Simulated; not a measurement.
# Se4BAs, PBE: a self-consistent calculation at fixed positions

Program: an electronic-structure code (development build), plane waves with its own PAW datasets. The cell is a known structure type with other elements put in, at an estimated volume. It was generated, and needn't be a real material.

## Input

Lengths are in Å, energies in eV and positions fractional. Keys for the starting density, mixing and convergence are left out.

```yaml
crystal:
  lattice:
    - [0.0, 5.678141, 0.0]
    - [6.056684, 0.0, 0.0]
    - [3.028342, 2.839071, -4.888609]
  atoms:
    - { symbol: Se, position: [0.405, 0.315, 0.77] }
    - { symbol: Se, position: [0.825, 0.915, 0.77] }
    - { symbol: Se, position: [0.595, 0.085, 0.23] }
    - { symbol: Se, position: [0.175, 0.685, 0.23] }
    - { symbol: B, position: [0.5, 0.0, 0.0] }
    - { symbol: As, position: [0.0, 0.0, 0.0] }
kpoints:
  mp_grid: { grid: [4, 4, 4], shift: [0.0, 0.0, 0.0] }
magnetization:
  spin_polarized: false
scf:
  occupations: { method: fermi_dirac }
  lower_state_search: "off"
hamiltonian:
  pseudopotentials: { kind: paw }
  xc: pbe
basis:
  ecutwfc: 420
```

## Result

- Free energy: -26888.1576 eV per cell, -4481.3596 eV per atom (its zero depends on the PAW datasets)
- Energy extrapolated to zero smearing: -26888.1518 eV per cell
- Valence electrons: 82
- k-points at the start of the run: 18
- Spin: not polarised

Electrons near each atom are the smooth valence density's integral over a sphere (radii in Å: Se 1.40, B 1.15, As 1.40). The spheres may overlap, only waves up to 11 Å⁻¹ are summed, and the values aren't ionic charges.

| Atom | Electrons |
|---|---|
| Se 1 | 15.11 |
| Se 2 | 15.11 |
| Se 3 | 15.11 |
| Se 4 | 15.11 |
| B 5 | 3.09 |
| As 6 | 14.33 |

Long-wave Fourier components of the smooth valence density, as its integral over the cell times exp(-iG·r), in electrons:

| h k l | d, Å | Re | Im |
|---|---|---|---|
| 0 1 0 | 5.149 | 27.6 | 0.00 |
| 0 1 1 | 5.149 | 27.6 | 0.00 |
| 1 0 0 | 4.910 | 0.19 | 0.00 |
| 1 0 1 | 4.910 | 0.19 | 0.00 |
| 0 0 1 | 4.889 | 21.5 | 0.00 |
| 1 -1 0 | 4.142 | 5.82 | 0.00 |
| 1 1 1 | 4.142 | 5.82 | 0.00 |
| 1 -1 -1 | 3.160 | 8.40 | -41.0 |
| 1 1 0 | 3.160 | 8.40 | 41.0 |
| 1 1 2 | 3.160 | 8.40 | -41.0 |
| 1 -1 1 | 3.160 | 8.40 | 41.0 |
| 0 2 1 | 3.028 | -23.6 | 0.00 |
| 0 1 2 | 2.870 | 3.41 | 0.00 |
| 0 1 -1 | 2.870 | 3.41 | 0.00 |

This state isn't known to be the ground state.
